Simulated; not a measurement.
# In2Ge4Pr4, LDA: a self-consistent calculation at fixed positions

Program: an electronic-structure code (development build), plane waves with its own PAW datasets. The cell is strained, with displaced atoms. It was generated, and needn't be a real material.

## Input

Lengths are in Å, energies in eV and positions fractional. Keys for the starting density, mixing and convergence are left out.

```yaml
crystal:
  lattice:
    - [7.499848, -0.059686, -0.112102]
    - [-0.059686, 7.442789, -0.022639]
    - [-0.064697, -0.013065, 4.450835]
  atoms:
    - { symbol: In, position: [0.005147, 0.049634, 0.953011] }
    - { symbol: In, position: [0.459172, 0.485492, 0.968219] }
    - { symbol: Ge, position: [0.364442, 0.862631, 0.995222] }
    - { symbol: Ge, position: [0.120906, 0.368322, 0.032042] }
    - { symbol: Ge, position: [0.611516, 0.127655, 0.954724] }
    - { symbol: Ge, position: [0.897836, 0.558695, 0.043271] }
    - { symbol: Pr, position: [0.207389, 0.688589, 0.496072] }
    - { symbol: Pr, position: [0.376658, 0.204141, 0.544205] }
    - { symbol: Pr, position: [0.807929, 0.354534, 0.542086] }
    - { symbol: Pr, position: [0.664993, 0.819006, 0.506057] }
kpoints:
  mp_grid: { grid: [3, 3, 4], shift: [0.0, 0.0, 0.0] }
magnetization:
  spin_polarized: false
scf:
  occupations: { method: methfessel_paxton, width: 0.2183 }
  lower_state_search: "off"
hamiltonian:
  pseudopotentials: { kind: paw }
  xc: lda
basis:
  ecutwfc: 420
```

## Result

- Free energy: -54786.7875 eV per cell, -5478.6787 eV per atom (its zero depends on the PAW datasets)
- Energy extrapolated to zero smearing: -54786.7563 eV per cell
- Valence electrons: 134
- k-points at the start of the run: 19
- Spin: not polarised

Electrons near each atom are the smooth valence density's integral over a sphere (radii in Å: In 1.40, Ge 1.40, Pr 1.40). The spheres may overlap, only waves up to 11 Å⁻¹ are summed, and the values aren't ionic charges.

| Atom | Electrons |
|---|---|
| In 1 | 11.52 |
| In 2 | 11.65 |
| Ge 3 | 13.05 |
| Ge 4 | 13.28 |
| Ge 5 | 13.13 |
| Ge 6 | 13.23 |
| Pr 7 | 10.47 |
| Pr 8 | 10.59 |
| Pr 9 | 10.54 |
| Pr 10 | 10.38 |

Long-wave Fourier components of the smooth valence density, as its integral over the cell times exp(-iG·r), in electrons:

| h k l | d, Å | Re | Im |
|---|---|---|---|
| 1 0 0 | 7.497 | -5.02 | -4.50 |
| 0 1 0 | 7.442 | -7.14 | -8.13 |
| 1 -1 0 | 5.325 | -18.8 | 3.18 |
| 1 1 0 | 5.239 | -8.20 | -2.63 |
| 0 0 1 | 4.449 | 30.9 | 7.79 |
| 1 0 -1 | 3.877 | 7.38 | 0.66 |
| 0 1 -1 | 3.829 | -7.15 | -14.8 |
| 0 1 1 | 3.808 | 4.62 | -0.95 |
| 1 0 1 | 3.777 | 3.71 | -12.5 |
| 2 0 0 | 3.748 | 5.82 | 5.67 |
| 0 2 0 | 3.721 | 3.33 | 3.34 |
| 1 -1 -1 | 3.442 | -4.65 | 3.86 |
| 1 1 -1 | 3.434 | 2.47 | -12.1 |
| 1 -1 1 | 3.387 | -2.70 | 7.17 |

This state isn't known to be the ground state.
